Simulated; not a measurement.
# Rb2Li2Co2O8, PBE: a self-consistent calculation at fixed positions

Program: an electronic-structure code (development build), plane waves with its own PAW datasets. The cell is a known structure type with other elements put in, at an estimated volume. It was generated, and needn't be a real material.

## Input

Lengths are in Å, energies in eV and positions fractional. Keys for the starting density, mixing and convergence are left out.

```yaml
crystal:
  lattice:
    - [5.40742556, 0.0, 0.0]
    - [-2.70371278, 4.68297152, 0.0]
    - [0.0, 0.0, 9.05394873]
  symmetry: { detect: false, time_reversal: true }
  atoms:
    - { symbol: Rb, position: [0.0, 0.0, 0.0] }
    - { symbol: Rb, position: [0.0, 0.0, 0.5] }
    - { symbol: Li, position: [0.3333, 0.6667, 0.18] }
    - { symbol: Li, position: [0.6666, 0.3333, 0.68] }
    - { symbol: Co, position: [0.3333, 0.6667, 0.792], spin: 3.0 }
    - { symbol: Co, position: [0.6666, 0.3333, 0.292], spin: -3.0 }
    - { symbol: O, position: [0.3333, 0.6667, 0.969] }
    - { symbol: O, position: [0.6666, 0.3333, 0.469] }
    - { symbol: O, position: [0.409, 0.368, 0.2345] }
    - { symbol: O, position: [0.041, 0.409, 0.7345] }
    - { symbol: O, position: [0.632, 0.041, 0.2345] }
    - { symbol: O, position: [0.591, 0.632, 0.7345] }
    - { symbol: O, position: [0.959, 0.591, 0.2345] }
    - { symbol: O, position: [0.368, 0.959, 0.7345] }
kpoints:
  mp_grid: { grid: [4, 4, 2], shift: [0.0, 0.0, 0.5] }
magnetization:
  spin_polarized: true
scf:
  occupations: { method: gaussian, width: 0.0646 }
  lower_state_search: standard
hamiltonian:
  pseudopotentials: { kind: paw }
  xc: pbe
basis:
  ecutwfc: 420
```

## Result

- Free energy: -21731.2458 eV per cell, -1552.2318 eV per atom (its zero depends on the PAW datasets)
- Energy extrapolated to zero smearing: -21731.2334 eV per cell
- Valence electrons: 106
- k-points at the start of the run: 16
- Spin: collinear
- Total spin moment of the cell: about -2.0 μB

Electrons near each atom are the smooth valence density's integral over a sphere (radii in Å: Rb 1.40, Li 1.40, Co 1.39, O 0.95). The spheres may overlap, only waves up to 11 Å⁻¹ are summed, and the values aren't ionic charges. The spin moments are the program's own, from other spheres that don't overlap.

| Atom | Electrons | Spin moment, μB |
|---|---|---|
| Rb 1 | 7.45 | 0.00 |
| Rb 2 | 7.45 | 0.00 |
| Li 3 | 3.77 | 0.00 |
| Li 4 | 3.77 | 0.00 |
| Co 5 | 20.74 | -0.46 |
| Co 6 | 20.74 | -0.46 |
| O 7 | 5.71 | -0.09 |
| O 8 | 5.71 | -0.09 |
| O 9 | 5.73 | -0.09 |
| O 10 | 5.73 | -0.09 |
| O 11 | 5.73 | -0.09 |
| O 12 | 5.73 | -0.09 |
| O 13 | 5.73 | -0.09 |
| O 14 | 5.73 | -0.09 |

Long-wave Fourier components of the smooth valence density, as its integral over the cell times exp(-iG·r), in electrons:

| h k l | d, Å | Re | Im |
|---|---|---|---|
| 0 1 0 | 4.683 | -15.6 | 0.00 |
| 1 0 0 | 4.683 | -15.6 | -0.01 |
| 1 -1 0 | 4.683 | -15.6 | -0.01 |
| 0 0 2 | 4.527 | -37.0 | 8.80 |
| 0 1 1 | 4.160 | -26.4 | 16.4 |
| 0 1 -1 | 4.160 | 26.4 | 16.4 |
| 1 0 1 | 4.160 | 26.4 | -16.3 |
| 1 0 -1 | 4.160 | -26.4 | -16.4 |
| 1 -1 1 | 4.160 | -26.4 | 16.3 |
| 1 -1 -1 | 4.160 | 26.4 | 16.4 |
| 0 1 2 | 3.255 | 22.1 | -5.69 |
| 0 1 -2 | 3.255 | 22.1 | 5.69 |
| 1 0 2 | 3.255 | 22.1 | -5.69 |
| 1 0 -2 | 3.255 | 22.1 | 5.70 |

This state isn't known to be the ground state.
